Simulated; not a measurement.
# Be, a composed functional: a self-consistent calculation at fixed positions

Program: an electronic-structure code (development build), plane waves with its own PAW datasets. The cell is a known structure type with other elements put in, at an estimated volume. It was generated, and needn't be a real material.

## Input

Lengths are in Å, energies in eV and positions fractional. Keys for the starting density, mixing and convergence are left out.

```yaml
crystal:
  lattice:
    - [0.0, 1.574077, 1.574077]
    - [1.574077, 0.0, 1.574077]
    - [1.574077, 1.574077, 0.0]
  atoms:
    - { symbol: Be, position: [0.0, 0.0, 0.0] }
kpoints:
  mp_grid: { grid: [6, 6, 6], shift: [0, 0, 0] }
magnetization:
  spin_polarized: false
scf:
  occupations: { method: gaussian, width: 0.0149 }
hamiltonian:
  pseudopotentials: { kind: paw }
  xc:
    exchange: pbe
    correlation: pbe
    exx: [{ coeff: 0.281, omega: 1.043 }, { coeff: 0.031 }]
basis:
  ecutwfc: 420
```

## Result

The hybrid ran on the mesh above. Its free energy and density were then corrected to a 10×10×10 mesh, by adding the change that a PBE run showed between the two meshes.

- Free energy: -92.7628 eV per cell, -92.7628 eV per atom (its zero depends on the PAW datasets)
- Valence electrons: 2
- k-points at the start of the run: 16
- Spin: not polarised

Electrons near each atom are the smooth valence density's integral over a sphere (radii in Å: Be 1.31). The spheres may overlap, only waves up to 11 Å⁻¹ are summed, and the values aren't ionic charges.

| Atom | Electrons |
|---|---|
| Be 1 | 2.43 |

Long-wave Fourier components of the smooth valence density, as its integral over the cell times exp(-iG·r), in electrons:

| h k l | d, Å | Re | Im |
|---|---|---|---|
| 0 0 1 | 1.818 | -0.02 | 0.00 |
| 0 1 0 | 1.818 | -0.02 | 0.00 |
| 1 0 0 | 1.818 | -0.02 | 0.00 |
| 1 1 1 | 1.818 | -0.02 | 0.00 |
| 0 1 1 | 1.574 | -0.06 | 0.00 |
| 1 0 1 | 1.574 | -0.06 | 0.00 |
| 1 1 0 | 1.574 | -0.06 | 0.00 |
| 0 1 -1 | 1.113 | -0.03 | 0.00 |
| 1 0 -1 | 1.113 | -0.03 | 0.00 |
| 1 1 2 | 1.113 | -0.03 | 0.00 |
| 1 2 1 | 1.113 | -0.03 | 0.00 |
| 1 -1 0 | 1.113 | -0.03 | 0.00 |
| 2 1 1 | 1.113 | -0.03 | 0.00 |

This state isn't known to be the ground state.
